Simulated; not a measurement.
# Al2HgSe4, a composed functional: a self-consistent calculation at fixed positions

Program: an electronic-structure code (development build), plane waves with its own PAW datasets. The cell matches entry 1537368 of the Crystallography Open Database, at 0.984 times its volume per atom.

## Input

Lengths are in Å, energies in eV and positions fractional. Keys for the starting density, mixing and convergence are left out.

```yaml
crystal:
  lattice:
    - [0.0, 5.677353, 0.0]
    - [5.677353, 0.0, 0.0]
    - [2.838677, 2.838677, -5.341168]
  atoms:
    - { symbol: Al, position: [0.75, 0.25, 0.5] }
    - { symbol: Hg, position: [0.0, 0.0, 0.0] }
    - { symbol: Se, position: [0.403, 0.413, 0.724] }
    - { symbol: Se, position: [0.587, 0.127, 0.276] }
    - { symbol: Se, position: [0.873, 0.863, 0.724] }
    - { symbol: Se, position: [0.137, 0.597, 0.276] }
    - { symbol: Al, position: [0.5, 0.5, 0.0] }
kpoints:
  mp_grid: { grid: [2, 2, 2], shift: [0, 0, 0] }
magnetization:
  spin_polarized: false
scf:
  occupations: { method: gaussian, width: 0.2505 }
hamiltonian:
  pseudopotentials: { kind: paw }
  xc:
    exchange: pbe
    correlation: pbe
    exx: { coeff: 0.465, omega: 0.288 }
basis:
  ecutwfc: 420
```

## Result

The hybrid ran on the mesh above. Its free energy and density were then corrected to a 4×4×4 mesh, by adding the change that a PBE run showed between the two meshes.

- Free energy: -36789.3212 eV per cell, -5255.6173 eV per atom (its zero depends on the PAW datasets)
- Valence electrons: 90
- k-points at the start of the run: 4
- Spin: not polarised

Electrons near each atom are the smooth valence density's integral over a sphere (radii in Å: Al 1.40, Hg 1.40, Se 1.40). The spheres may overlap, only waves up to 11 Å⁻¹ are summed, and the values aren't ionic charges.

| Atom | Electrons |
|---|---|
| Al 1 | 2.30 |
| Hg 2 | 18.65 |
| Se 3 | 15.20 |
| Se 4 | 15.20 |
| Se 5 | 15.20 |
| Se 6 | 15.20 |
| Al 7 | 2.38 |

Long-wave Fourier components of the smooth valence density, as its integral over the cell times exp(-iG·r), in electrons:

| h k l | d, Å | Re | Im |
|---|---|---|---|
| 0 0 1 | 5.341 | 7.80 | 0.00 |
| 0 1 0 | 5.013 | 10.6 | -0.20 |
| 0 1 1 | 5.013 | 10.6 | 0.20 |
| 1 0 0 | 5.013 | 10.6 | 0.20 |
| 1 0 1 | 5.013 | 10.6 | -0.20 |
| 1 1 1 | 4.014 | 15.8 | 0.00 |
| 1 -1 0 | 4.014 | 15.8 | 0.00 |
| 1 1 0 | 3.209 | 14.3 | 44.3 |
| 1 1 2 | 3.209 | 14.3 | -44.3 |
| 1 -1 1 | 3.209 | 14.3 | 44.3 |
| 1 -1 -1 | 3.209 | 14.3 | -44.3 |
| 0 1 -1 | 3.017 | 16.9 | 1.01 |
| 1 0 -1 | 3.017 | 16.9 | -1.01 |
| 0 1 2 | 3.017 | 16.9 | -1.01 |

This state isn't known to be the ground state.
